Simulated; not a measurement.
# O4CaGeLi2, a composed functional: a self-consistent calculation at fixed positions

Program: an electronic-structure code (development build), plane waves with its own PAW datasets. The cell is strained, with displaced atoms. It was generated, and needn't be a real material.

## Input

Lengths are in Å, energies in eV and positions fractional. Keys for the starting density, mixing and convergence are left out.

```yaml
crystal:
  lattice:
    - [-2.598823, 2.613213, 3.327331]
    - [2.612579, -2.639005, 3.35816]
    - [2.592028, 2.632211, -3.347437]
  atoms:
    - { symbol: O, position: [0.391965, 0.361159, 0.449397] }
    - { symbol: O, position: [0.637552, 0.03766, 0.003292] }
    - { symbol: O, position: [0.950723, 0.917942, 0.567376] }
    - { symbol: O, position: [0.056859, 0.639911, 0.009419] }
    - { symbol: Ca, position: [0.533448, 0.513291, 0.0149] }
    - { symbol: Ge, position: [0.991198, 0.951449, 0.963351] }
    - { symbol: Li, position: [0.797142, 0.299858, 0.505768] }
    - { symbol: Li, position: [0.257648, 0.750059, 0.481554] }
kpoints:
  mp_grid: { grid: [5, 5, 5], shift: [0.0, 0.5, 0.5] }
magnetization:
  spin_polarized: false
scf:
  occupations: { method: fermi_dirac }
  lower_state_search: "off"
hamiltonian:
  pseudopotentials: { kind: paw }
  xc: { exchange: r2scan, correlation: pbe }
basis:
  ecutwfc: 500
```

## Result

- Free energy: -8816.6586 eV per cell, -1102.0823 eV per atom (its zero depends on the PAW datasets)
- Energy extrapolated to zero smearing: -8816.6586 eV per cell
- Valence electrons: 54
- k-points at the start of the run: 63
- Spin: not polarised

Electrons near each atom are the smooth valence density's integral over a sphere (radii in Å: O 0.95, Ca 1.40, Ge 1.40, Li 1.40). The spheres may overlap, only waves up to 11 Å⁻¹ are summed, and the values aren't ionic charges.

| Atom | Electrons |
|---|---|
| O 1 | 5.66 |
| O 2 | 5.71 |
| O 3 | 5.76 |
| O 4 | 5.85 |
| Ca 5 | 8.54 |
| Ge 6 | 14.04 |
| Li 7 | 3.68 |
| Li 8 | 3.77 |

Long-wave Fourier components of the smooth valence density, as the integral over the cell of the density times exp(-iG·r), in electrons:

| h k l | d, Å | Re | Im |
|---|---|---|---|
| 0 1 -1 | 4.142 | 7.24 | 1.96 |
| 0 1 0 | 4.115 | 5.78 | 5.32 |
| 1 0 0 | 4.111 | 6.99 | 2.43 |
| 1 0 -1 | 4.099 | 6.20 | -0.26 |
| 1 -1 0 | 3.699 | 13.9 | -4.92 |
| 0 0 1 | 3.690 | 13.2 | 1.68 |
| 1 1 -1 | 3.343 | 4.93 | 1.03 |
| 1 -1 1 | 2.623 | 2.69 | 1.39 |
| 1 -1 -1 | 2.602 | 1.74 | -3.17 |
| 0 2 -1 | 2.490 | 17.8 | -11.9 |
| 1 1 -2 | 2.480 | 14.6 | 11.4 |
| 1 1 0 | 2.474 | 15.3 | 14.7 |
| 2 0 -1 | 2.470 | 14.7 | -16.9 |
| 1 -2 1 | 2.219 | 1.73 | 3.71 |

This state isn't known to be the ground state.
